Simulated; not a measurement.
# Be16B4, PBE: a self-consistent calculation at fixed positions

Program: an electronic-structure code (development build), plane waves with its own PAW datasets. The cell is disordered. It was generated, and needn't be a real material.

## Input

Lengths are in Å, energies in eV and positions fractional. Keys for the starting density, mixing and convergence are left out.

```yaml
crystal:
  lattice:
    - [4.997841, 0.697934, -0.061128]
    - [-0.192086, 5.606447, -1.285041]
    - [-0.314595, 0.065641, 5.795957]
  atoms:
    - { symbol: Be, position: [0.528517, 0.327113, 0.694814] }
    - { symbol: Be, position: [0.064534, 0.763495, 0.963551] }
    - { symbol: Be, position: [0.907494, 0.015138, 0.550761] }
    - { symbol: Be, position: [0.224819, 0.414202, 0.925418] }
    - { symbol: Be, position: [0.821352, 0.643897, 0.241444] }
    - { symbol: Be, position: [0.829086, 0.368371, 0.950385] }
    - { symbol: Be, position: [0.759927, 0.971418, 0.144154] }
    - { symbol: Be, position: [0.636845, 0.687223, 0.884688] }
    - { symbol: B, position: [0.167616, 0.742937, 0.388107] }
    - { symbol: B, position: [0.686169, 0.05275, 0.83025] }
    - { symbol: B, position: [0.292477, 0.611743, 0.655028] }
    - { symbol: B, position: [0.539543, 0.721445, 0.476025] }
    - { symbol: Be, position: [0.058618, 0.20075, 0.187598] }
    - { symbol: Be, position: [0.900193, 0.68036, 0.624621] }
    - { symbol: Be, position: [0.406199, 0.833416, 0.169463] }
    - { symbol: Be, position: [0.722604, 0.284332, 0.387487] }
    - { symbol: Be, position: [0.344732, 0.042217, 0.499285] }
    - { symbol: Be, position: [0.073469, 0.334959, 0.58218] }
    - { symbol: Be, position: [0.322294, 0.94733, 0.822158] }
    - { symbol: Be, position: [0.361814, 0.425171, 0.268276] }
kpoints:
  mp_grid: { grid: [4, 3, 3], shift: [0.0, 0.5, 0.5] }
magnetization:
  spin_polarized: false
scf:
  occupations: { method: cold, width: 0.019 }
  lower_state_search: "off"
hamiltonian:
  pseudopotentials: { kind: paw }
  xc: pbe
basis:
  ecutwfc: 420
```

## Result

- Free energy: -2096.4951 eV per cell, -104.8248 eV per atom (its zero depends on the PAW datasets)
- Energy extrapolated to zero smearing: -2096.4952 eV per cell
- Valence electrons: 44
- k-points at the start of the run: 19
- Spin: not polarised

Electrons near each atom are the smooth valence density's integral over a sphere (radii in Å: Be 1.31, B 1.15). The spheres may overlap, only waves up to 11 Å⁻¹ are summed, and the values aren't ionic charges.

| Atom | Electrons |
|---|---|
| Be 1 | 2.58 |
| Be 2 | 2.40 |
| Be 3 | 2.36 |
| Be 4 | 2.23 |
| Be 5 | 2.45 |
| Be 6 | 2.36 |
| Be 7 | 2.51 |
| Be 8 | 2.50 |
| B 9 | 3.08 |
| B 10 | 2.82 |
| B 11 | 3.13 |
| B 12 | 2.98 |
| Be 13 | 2.17 |
| Be 14 | 2.64 |
| Be 15 | 2.49 |
| Be 16 | 2.36 |
| Be 17 | 2.50 |
| Be 18 | 2.52 |
| Be 19 | 2.31 |
| Be 20 | 2.22 |

Long-wave Fourier components of the smooth valence density, as its integral over the cell times exp(-iG·r), in electrons:

| h k l | d, Å | Re | Im |
|---|---|---|---|
| 0 0 1 | 5.670 | -3.21 | 1.81 |
| 0 1 0 | 5.602 | -0.43 | 4.33 |
| 1 0 0 | 5.014 | -0.85 | -0.58 |
| 0 1 -1 | 4.469 | 0.31 | -1.70 |
| 1 1 0 | 3.922 | 1.63 | 1.17 |
| 1 0 -1 | 3.840 | 0.92 | 3.57 |
| 1 0 1 | 3.678 | 0.47 | 0.92 |
| 0 1 1 | 3.630 | 1.77 | -1.83 |
| 1 -1 0 | 3.575 | -2.24 | 3.14 |
| 1 1 -1 | 3.532 | 0.17 | 0.87 |
| 1 -1 1 | 3.170 | -0.80 | -0.91 |
| 1 1 1 | 2.987 | -3.22 | 0.42 |
| 1 -1 -1 | 2.896 | 0.66 | 0.62 |
| 0 0 2 | 2.835 | 0.35 | 0.96 |

This state isn't known to be the ground state.
